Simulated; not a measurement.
# CeSr, PBE: a self-consistent calculation at fixed positions

Program: an electronic-structure code (development build), plane waves with its own PAW datasets. The cell is a known structure type with other elements put in, then strained and with its atoms displaced. It was generated, and needn't be a real material.

## Input

Lengths are in Å, energies in eV and positions fractional. Keys for the starting density, mixing and convergence are left out.

```yaml
crystal:
  lattice:
    - [0.030819, 3.231525, 3.326017]
    - [3.424203, -0.026709, 3.383545]
    - [3.404298, 3.269148, -0.006804]
  atoms:
    - { symbol: Ce, position: [0.991947, 0.013786, 0.998425] }
    - { symbol: Sr, position: [0.506684, 0.485914, 0.497047] }
kpoints:
  mp_grid: { grid: [5, 5, 5], shift: [0.5, 0.5, 0.0] }
magnetization:
  spin_polarized: false
scf:
  occupations: { method: gaussian, width: 0.0273 }
  lower_state_search: "off"
hamiltonian:
  pseudopotentials: { kind: paw }
  xc: pbe
basis:
  ecutwfc: 420
```

## Result

- Free energy: -10117.5831 eV per cell, -5058.7915 eV per atom (its zero depends on the PAW datasets)
- Energy extrapolated to zero smearing: -10117.5784 eV per cell
- Valence electrons: 22
- k-points at the start of the run: 63
- Spin: not polarised

Electrons near each atom are the smooth valence density's integral over a sphere (radii in Å: Ce 1.40, Sr 1.40). The spheres may overlap, only waves up to 11 Å⁻¹ are summed, and the values aren't ionic charges.

| Atom | Electrons |
|---|---|
| Ce 1 | 9.38 |
| Sr 2 | 8.18 |

Long-wave Fourier components of the smooth valence density, as its integral over the cell times exp(-iG·r), in electrons:

| h k l | d, Å | Re | Im |
|---|---|---|---|
| 0 1 0 | 3.895 | 0.52 | -1.09 |
| 0 0 1 | 3.866 | 0.51 | -0.04 |
| 1 1 1 | 3.853 | 0.51 | -0.55 |
| 1 0 0 | 3.807 | 0.47 | 0.57 |
| 0 1 1 | 3.398 | 10.6 | 0.13 |
| 1 1 0 | 3.357 | 10.4 | 0.04 |
| 1 0 1 | 3.263 | 10.0 | 0.20 |
| 1 2 1 | 2.407 | 6.31 | 0.17 |
| 1 0 -1 | 2.371 | 6.18 | -0.08 |
| 0 1 -1 | 2.363 | 6.08 | -0.05 |
| 1 1 2 | 2.358 | 6.09 | 0.23 |
| 1 -1 0 | 2.350 | 6.01 | -0.03 |
| 2 1 1 | 2.318 | 5.87 | 0.14 |
| 0 2 1 | 2.050 | -0.67 | -0.79 |

This state isn't known to be the ground state.
